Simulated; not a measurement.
# CrO3K, PBEsol +U: a self-consistent calculation at fixed positions

Program: an electronic-structure code (development build), plane waves with its own PAW datasets. The cell is a known structure type with other elements put in, at an estimated volume. It was generated, and needn't be a real material.

## Input

Lengths are in Å, energies in eV and positions fractional. Keys for the starting density, mixing and convergence are left out.

```yaml
crystal:
  lattice:
    - [3.75700065, 0.0, 0.0]
    - [0.0, 3.75700065, 0.0]
    - [0.0, 0.0, 3.75700065]
  symmetry: { detect: false, time_reversal: true }
  atoms:
    - { symbol: Cr, position: [0.0, 0.0, 0.0], spin: 1.0 }
    - { symbol: O, position: [0.5, 0.0, 0.0] }
    - { symbol: O, position: [0.0, 0.5, 0.0] }
    - { symbol: O, position: [0.0, 0.0, 0.5] }
    - { symbol: K, position: [0.5, 0.5, 0.5] }
kpoints:
  mp_grid: { grid: [5, 5, 5], shift: [0.5, 0.5, 0.5] }
magnetization:
  spin_polarized: true
scf:
  occupations: { method: fermi_dirac, width: 0.0136 }
hamiltonian:
  pseudopotentials: { kind: paw }
  xc: pbesol
  hubbard:
    projectors: all-electron-ortho-atomic
    sites: [{ species: Cr, l: d, u_eff: 4.49 }]
basis:
  ecutwfc: 420
```

## Result

- Free energy: -6543.9323 eV per cell, -1308.7865 eV per atom (its zero depends on the PAW datasets)
- Energy extrapolated to zero smearing: -6543.9307 eV per cell
- Valence electrons: 41
- k-points at the start of the run: 63
- Spin: collinear
- Total spin moment of the cell: about 1.0 μB

Electrons near each atom are the smooth valence density's integral over a sphere (radii in Å: Cr 1.40, O 0.95, K 1.40). The spheres may overlap, only waves up to 11 Å⁻¹ are summed, and the values aren't ionic charges. The spin moments are the program's own, from other spheres that don't overlap.

| Atom | Electrons | Spin moment, μB |
|---|---|---|
| Cr 1 | 14.94 | 1.64 |
| O 2 | 5.66 | -0.30 |
| O 3 | 5.66 | -0.30 |
| O 4 | 5.66 | -0.30 |
| K 5 | 8.03 | -0.01 |

Eigenvalues of the Hubbard occupation matrices (spin up; spin down):

- Cr 1 3d: 0.42 0.42 0.70 0.83 0.83; 0.17 0.17 0.18 0.32 0.32

Long-wave Fourier components of the smooth valence density, as its integral over the cell times exp(-iG·r), in electrons:

| h k l | d, Å | Re | Im |
|---|---|---|---|
| 0 0 1 | 3.757 | 9.28 | 0.00 |
| 0 1 0 | 3.757 | 9.28 | 0.00 |
| 1 0 0 | 3.757 | 9.28 | 0.00 |
| 0 1 1 | 2.657 | 8.78 | 0.00 |
| 0 1 -1 | 2.657 | 8.80 | 0.00 |
| 1 0 1 | 2.657 | 8.78 | 0.00 |
| 1 0 -1 | 2.657 | 8.80 | 0.00 |
| 1 1 0 | 2.657 | 8.80 | 0.00 |
| 1 -1 0 | 2.657 | 8.78 | 0.00 |
| 1 1 1 | 2.169 | -6.28 | 0.00 |
| 1 1 -1 | 2.169 | -6.28 | 0.00 |
| 1 -1 1 | 2.169 | -6.28 | 0.00 |
| 1 -1 -1 | 2.169 | -6.28 | 0.00 |
| 0 0 2 | 1.879 | 16.8 | 0.00 |

This state isn't known to be the ground state.
